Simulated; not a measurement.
# Cr2O2Cl2, PBE +U: a self-consistent calculation at fixed positions

Program: an electronic-structure code (development build), plane waves with its own PAW datasets. The cell is a known structure type with other elements put in, then strained and with its atoms displaced. It was generated, and needn't be a real material.

## Input

Lengths are in Å, energies in eV and positions fractional. Keys for the starting density, mixing and convergence are left out.

```yaml
crystal:
  lattice:
    - [3.758829, -0.003255, 0.002215]
    - [-0.002724, 3.156215, 0.040066]
    - [0.004793, 0.103636, 8.242693]
  atoms:
    - { symbol: Cr, position: [0.263001, 0.241198, 0.100204] }
    - { symbol: Cr, position: [0.748995, 0.754045, 0.907191] }
    - { symbol: O, position: [0.238878, 0.766599, 0.973871] }
    - { symbol: O, position: [0.747808, 0.253803, 0.038003] }
    - { symbol: Cl, position: [0.253174, 0.756025, 0.315949] }
    - { symbol: Cl, position: [0.736197, 0.253764, 0.687831] }
kpoints:
  mp_grid: { grid: [5, 6, 3], shift: [0.5, 0.5, 0.5] }
magnetization:
  spin_polarized: true
scf:
  occupations: { method: fermi_dirac }
hamiltonian:
  pseudopotentials: { kind: paw }
  xc: pbe
  hubbard:
    projectors: all-electron-ortho-atomic
    sites: [{ species: Cr, l: d, u_eff: 5.26 }]
basis:
  ecutwfc: 420
```

## Result

- Free energy: -10047.2036 eV per cell, -1674.5339 eV per atom (its zero depends on the PAW datasets)
- Energy extrapolated to zero smearing: -10047.2036 eV per cell
- Valence electrons: 54
- k-points at the start of the run: 45
- Spin: collinear
- Total spin moment of the cell: about 6.0 μB

Electrons near each atom are the smooth valence density's integral over a sphere (radii in Å: Cr 1.40, O 0.95, Cl 1.28). The spheres may overlap, only waves up to 11 Å⁻¹ are summed, and the values aren't ionic charges. The spin moments are the program's own, from other spheres that don't overlap.

| Atom | Electrons | Spin moment, μB |
|---|---|---|
| Cr 1 | 14.24 | 2.37 |
| Cr 2 | 14.09 | 2.43 |
| O 3 | 5.90 | -0.05 |
| O 4 | 5.89 | -0.05 |
| Cl 5 | 6.27 | -0.04 |
| Cl 6 | 6.25 | -0.05 |

Long-wave Fourier components of the smooth valence density, as its integral over the cell times exp(-iG·r), in electrons:

| h k l | d, Å | Re | Im |
|---|---|---|---|
| 0 0 1 | 8.241 | 27.6 | -0.86 |
| 0 0 2 | 4.120 | 10.3 | -0.91 |
| 1 0 0 | 3.759 | -1.12 | 0.02 |
| 1 0 1 | 3.421 | -17.2 | 0.59 |
| 1 0 -1 | 3.418 | 16.7 | 0.06 |
| 0 1 0 | 3.155 | 1.22 | -0.01 |
| 0 1 1 | 2.972 | -4.87 | -0.05 |
| 0 1 -1 | 2.922 | 6.78 | 0.47 |
| 1 0 2 | 2.779 | -8.56 | 1.33 |
| 1 0 -2 | 2.775 | 9.00 | -0.45 |
| 0 0 3 | 2.747 | 8.41 | -0.69 |
| 0 1 2 | 2.536 | -21.8 | 1.09 |
| 0 1 -2 | 2.475 | 22.2 | 0.94 |
| 1 -1 0 | 2.419 | 3.47 | -1.97 |

This state isn't known to be the ground state.
